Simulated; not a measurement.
# Au2Br6Cs2, r2SCAN: a self-consistent calculation at fixed positions

Program: an electronic-structure code (development build), plane waves with its own PAW datasets. The cell is disordered. It was generated, and needn't be a real material.

## Input

Lengths are in Å, energies in eV and positions fractional. Keys for the starting density, mixing and convergence are left out.

```yaml
crystal:
  lattice:
    - [7.212282, 1.037204, 0.339231]
    - [0.887971, 7.825316, -1.004402]
    - [-0.151061, -0.580214, 6.895767]
  atoms:
    - { symbol: Au, position: [0.677461, 0.842221, 0.332097] }
    - { symbol: Au, position: [0.528344, 0.606541, 0.92199] }
    - { symbol: Br, position: [0.951341, 0.111584, 0.48798] }
    - { symbol: Br, position: [0.640772, 0.896352, 0.769812] }
    - { symbol: Br, position: [0.935562, 0.959479, 0.081429] }
    - { symbol: Br, position: [0.839264, 0.256793, 0.900222] }
    - { symbol: Br, position: [0.336879, 0.08231, 0.584271] }
    - { symbol: Br, position: [0.230912, 0.746284, 0.270208] }
    - { symbol: Cs, position: [0.066326, 0.555094, 0.693516] }
    - { symbol: Cs, position: [0.347355, 0.249392, 0.126093] }
kpoints:
  mp_grid: { grid: [3, 3, 3], shift: [0.0, 0.0, 0.5] }
magnetization:
  spin_polarized: false
scf:
  occupations: { method: cold, width: 0.0226 }
  lower_state_search: "off"
hamiltonian:
  pseudopotentials: { kind: paw }
  xc: r2scan
basis:
  ecutwfc: 500
```

## Result

- Free energy: -54458.3358 eV per cell, -5445.8336 eV per atom (its zero depends on the PAW datasets)
- Energy extrapolated to zero smearing: -54458.3356 eV per cell
- Valence electrons: 98
- k-points at the start of the run: 14
- Spin: not polarised

Electrons near each atom are the smooth valence density's integral over a sphere (radii in Å: Au 1.40, Br 1.40, Cs 1.40). The spheres may overlap, only waves up to 11 Å⁻¹ are summed, and the values aren't ionic charges.

| Atom | Electrons |
|---|---|
| Au 1 | 17.53 |
| Au 2 | 17.56 |
| Br 3 | 5.95 |
| Br 4 | 5.97 |
| Br 5 | 5.96 |
| Br 6 | 5.97 |
| Br 7 | 6.02 |
| Br 8 | 6.00 |
| Cs 9 | 6.68 |
| Cs 10 | 6.67 |

Long-wave Fourier components of the smooth valence density, as its integral over the cell times exp(-iG·r), in electrons:

| h k l | d, Å | Re | Im |
|---|---|---|---|
| 0 1 0 | 7.507 | 9.42 | 18.9 |
| 1 0 0 | 7.056 | -14.0 | 12.7 |
| 0 0 1 | 6.750 | 8.03 | -2.16 |
| 1 1 0 | 5.948 | -5.95 | -4.85 |
| 0 1 -1 | 5.683 | -25.1 | 15.0 |
| 1 0 1 | 5.052 | -9.65 | 1.52 |
| 1 1 -1 | 4.748 | 9.90 | -11.8 |
| 1 0 -1 | 4.720 | -12.6 | 1.82 |
| 1 -1 0 | 4.593 | 18.2 | 24.2 |
| 0 1 1 | 4.545 | -8.36 | -14.3 |
| 1 1 1 | 4.223 | 27.4 | 0.27 |
| 1 -1 1 | 4.161 | 13.4 | -7.21 |
| 0 2 0 | 3.754 | -4.31 | -5.05 |
| 1 2 0 | 3.729 | -11.8 | 1.86 |

This state isn't known to be the ground state.
